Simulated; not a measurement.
# EuSi2Mn2, a composed functional: a self-consistent calculation at fixed positions

Program: an electronic-structure code (development build), plane waves with its own PAW datasets. The cell is a known structure type with other elements put in, at an estimated volume. It was generated, and needn't be a real material.

## Input

Lengths are in Å, energies in eV and positions fractional. Keys for the starting density, mixing and convergence are left out.

```yaml
crystal:
  lattice:
    - [0.0, 4.042348, 0.0]
    - [4.042348, 0.0, 0.0]
    - [2.021174, 2.021174, -5.389798]
  atoms:
    - { symbol: Eu, position: [0.0, 0.0, 0.0] }
    - { symbol: Si, position: [0.372, 0.372, 0.256] }
    - { symbol: Si, position: [0.628, 0.628, 0.744] }
    - { symbol: Mn, position: [0.75, 0.25, 0.5] }
    - { symbol: Mn, position: [0.25, 0.75, 0.5] }
kpoints:
  mp_grid: { grid: [5, 5, 4], shift: [0.0, 0.0, 0.5] }
magnetization:
  spin_polarized: false
scf:
  occupations: { method: fermi_dirac, width: 0.0258 }
  lower_state_search: "off"
hamiltonian:
  pseudopotentials: { kind: paw }
  xc: { exchange: { pbe: 0.77, rpbe: 0.23 }, correlation: lyp }
basis:
  ecutwfc: 420
```

## Result

- Free energy: -17831.7105 eV per cell, -3566.3421 eV per atom (its zero depends on the PAW datasets)
- Energy extrapolated to zero smearing: -17831.6856 eV per cell
- Valence electrons: 55
- k-points at the start of the run: 30
- Spin: not polarised

Electrons near each atom are the smooth valence density's integral over a sphere (radii in Å: Eu 1.40, Si 1.40, Mn 1.40). The spheres may overlap, only waves up to 11 Å⁻¹ are summed, and the values aren't ionic charges.

| Atom | Electrons |
|---|---|
| Eu 1 | 14.73 |
| Si 2 | 3.60 |
| Si 3 | 3.60 |
| Mn 4 | 14.67 |
| Mn 5 | 14.67 |

Long-wave Fourier components of the smooth valence density, as its integral over the cell times exp(-iG·r), in electrons:

| h k l | d, Å | Re | Im |
|---|---|---|---|
| 0 0 1 | 5.390 | -13.0 | 0.00 |
| 0 1 0 | 3.785 | 8.97 | 0.00 |
| 0 1 1 | 3.785 | 8.97 | 0.00 |
| 1 0 0 | 3.785 | 8.97 | 0.00 |
| 1 0 1 | 3.785 | 8.97 | 0.00 |
| 1 1 1 | 2.858 | -9.11 | 0.00 |
| 1 -1 0 | 2.858 | -9.11 | 0.00 |
| 0 0 2 | 2.695 | 26.3 | 0.00 |
| 0 1 2 | 2.686 | 9.83 | 0.00 |
| 0 1 -1 | 2.686 | 9.82 | 0.00 |
| 1 0 2 | 2.686 | 9.83 | 0.00 |
| 1 0 -1 | 2.686 | 9.82 | 0.00 |
| 1 1 0 | 2.525 | 26.4 | 0.00 |
| 1 1 2 | 2.525 | 26.5 | 0.00 |

This state isn't known to be the ground state.
